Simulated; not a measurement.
# Ge2I4, PBE: a self-consistent calculation at fixed positions

Program: an electronic-structure code (development build), plane waves with its own PAW datasets. The cell is strained, with displaced atoms. It was generated, and needn't be a real material.

## Input

Lengths are in Å, energies in eV and positions fractional. Keys for the starting density, mixing and convergence are left out.

```yaml
crystal:
  lattice:
    - [6.287675, 3.615445, -0.006987]
    - [-2.095167, 3.61419, 0.00631]
    - [-0.010931, 0.005669, 6.86907]
  atoms:
    - { symbol: Ge, position: [0.982021, 0.014506, 0.042566] }
    - { symbol: Ge, position: [0.506451, 0.461352, 0.000302] }
    - { symbol: I, position: [0.178679, 0.558439, 0.220438] }
    - { symbol: I, position: [0.666073, 0.964345, 0.251806] }
    - { symbol: I, position: [0.335903, 0.999382, 0.740441] }
    - { symbol: I, position: [0.812857, 0.470689, 0.766749] }
kpoints:
  mp_grid: { grid: [3, 4, 3], shift: [0.0, 0.5, 0.5] }
magnetization:
  spin_polarized: false
scf:
  occupations: { method: fermi_dirac }
  lower_state_search: "off"
hamiltonian:
  pseudopotentials: { kind: paw }
  xc: pbe
basis:
  ecutwfc: 420
```

## Result

- Free energy: -38642.8853 eV per cell, -6440.4809 eV per atom (its zero depends on the PAW datasets)
- Energy extrapolated to zero smearing: -38642.8853 eV per cell
- Valence electrons: 96
- k-points at the start of the run: 18
- Spin: not polarised

Electrons near each atom are the smooth valence density's integral over a sphere (radii in Å: Ge 1.40, I 1.40). The spheres may overlap, only waves up to 11 Å⁻¹ are summed, and the values aren't ionic charges.

| Atom | Electrons |
|---|---|
| Ge 1 | 12.60 |
| Ge 2 | 12.59 |
| I 3 | 15.13 |
| I 4 | 15.10 |
| I 5 | 15.05 |
| I 6 | 15.10 |

Long-wave Fourier components of the smooth valence density, as its integral over the cell times exp(-iG·r), in electrons:

| h k l | d, Å | Re | Im |
|---|---|---|---|
| 1 0 0 | 7.253 | -3.13 | 2.37 |
| 0 0 1 | 6.869 | 28.3 | -3.09 |
| 1 0 -1 | 4.992 | 2.46 | 5.20 |
| 1 0 1 | 4.983 | 0.90 | -2.43 |
| 0 1 0 | 4.178 | 1.02 | 1.40 |
| 2 0 0 | 3.627 | -6.03 | 0.80 |
| 1 -1 0 | 3.626 | -4.00 | -1.42 |
| 1 1 0 | 3.615 | 3.52 | 1.05 |
| 0 1 1 | 3.574 | 4.34 | -5.99 |
| 0 1 -1 | 3.564 | -12.5 | 0.20 |
| 0 0 2 | 3.434 | -24.7 | -8.08 |
| 1 -1 -1 | 3.211 | -18.7 | 3.09 |
| 2 0 -1 | 3.209 | 51.4 | 3.38 |
| 2 0 1 | 3.204 | -16.3 | -3.11 |

This state isn't known to be the ground state.
